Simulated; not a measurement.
# CuZr, PBE: a self-consistent calculation at fixed positions

Program: an electronic-structure code (development build), plane waves with its own PAW datasets. The cell is a crystal's, with a point defect. It was generated, and needn't be a real material.

## Input

Lengths are in Å, energies in eV and positions fractional. Keys for the starting density, mixing and convergence are left out.

```yaml
crystal:
  lattice:
    - [0.024612, 3.340118, -0.037261]
    - [3.27062, 0.024612, 0.042256]
    - [1.574246, 1.747061, -5.687414]
  atoms:
    - { symbol: Cu, position: [0.017074, 0.970762, 0.983715] }
    - { symbol: Zr, position: [0.377434, 0.371944, 0.32571] }
kpoints:
  mp_grid: { grid: [6, 6, 3], shift: [0.0, 0.0, 0.0] }
magnetization:
  spin_polarized: false
scf:
  occupations: { method: fermi_dirac }
  lower_state_search: "off"
hamiltonian:
  pseudopotentials: { kind: paw }
  xc: pbe
basis:
  ecutwfc: 420
```

## Result

- Free energy: -10806.8746 eV per cell, -5403.4373 eV per atom (its zero depends on the PAW datasets)
- Energy extrapolated to zero smearing: -10806.8251 eV per cell
- Valence electrons: 31
- k-points at the start of the run: 56
- Spin: not polarised

Electrons near each atom are the smooth valence density's integral over a sphere (radii in Å: Cu 1.40, Zr 1.40). The spheres may overlap, only waves up to 11 Å⁻¹ are summed, and the values aren't ionic charges.

| Atom | Electrons |
|---|---|
| Cu 1 | 18.11 |
| Zr 2 | 9.78 |

Long-wave Fourier components of the smooth valence density, as its integral over the cell times exp(-iG·r), in electrons:

| h k l | d, Å | Re | Im |
|---|---|---|---|
| 0 0 1 | 5.687 | 13.1 | -6.71 |
| 1 0 1 | 3.224 | 13.1 | 5.83 |
| 1 0 0 | 3.184 | 10.4 | -5.77 |
| 0 1 0 | 3.164 | 10.4 | -1.56 |
| 0 1 1 | 3.121 | 12.2 | 9.79 |
| 0 0 2 | 2.844 | 10.5 | 7.36 |
| 1 0 2 | 2.535 | 18.0 | 0.37 |
| 0 1 -1 | 2.509 | 17.7 | -0.21 |
| 1 0 -1 | 2.478 | 17.3 | -4.15 |
| 0 1 2 | 2.445 | 16.6 | 4.22 |
| 1 1 1 | 2.354 | 16.2 | 0.40 |
| 1 -1 0 | 2.318 | 16.2 | -3.76 |
| 1 1 0 | 2.177 | 12.0 | 4.63 |
| 1 1 2 | 2.173 | 8.61 | 1.22 |

This state isn't known to be the ground state.
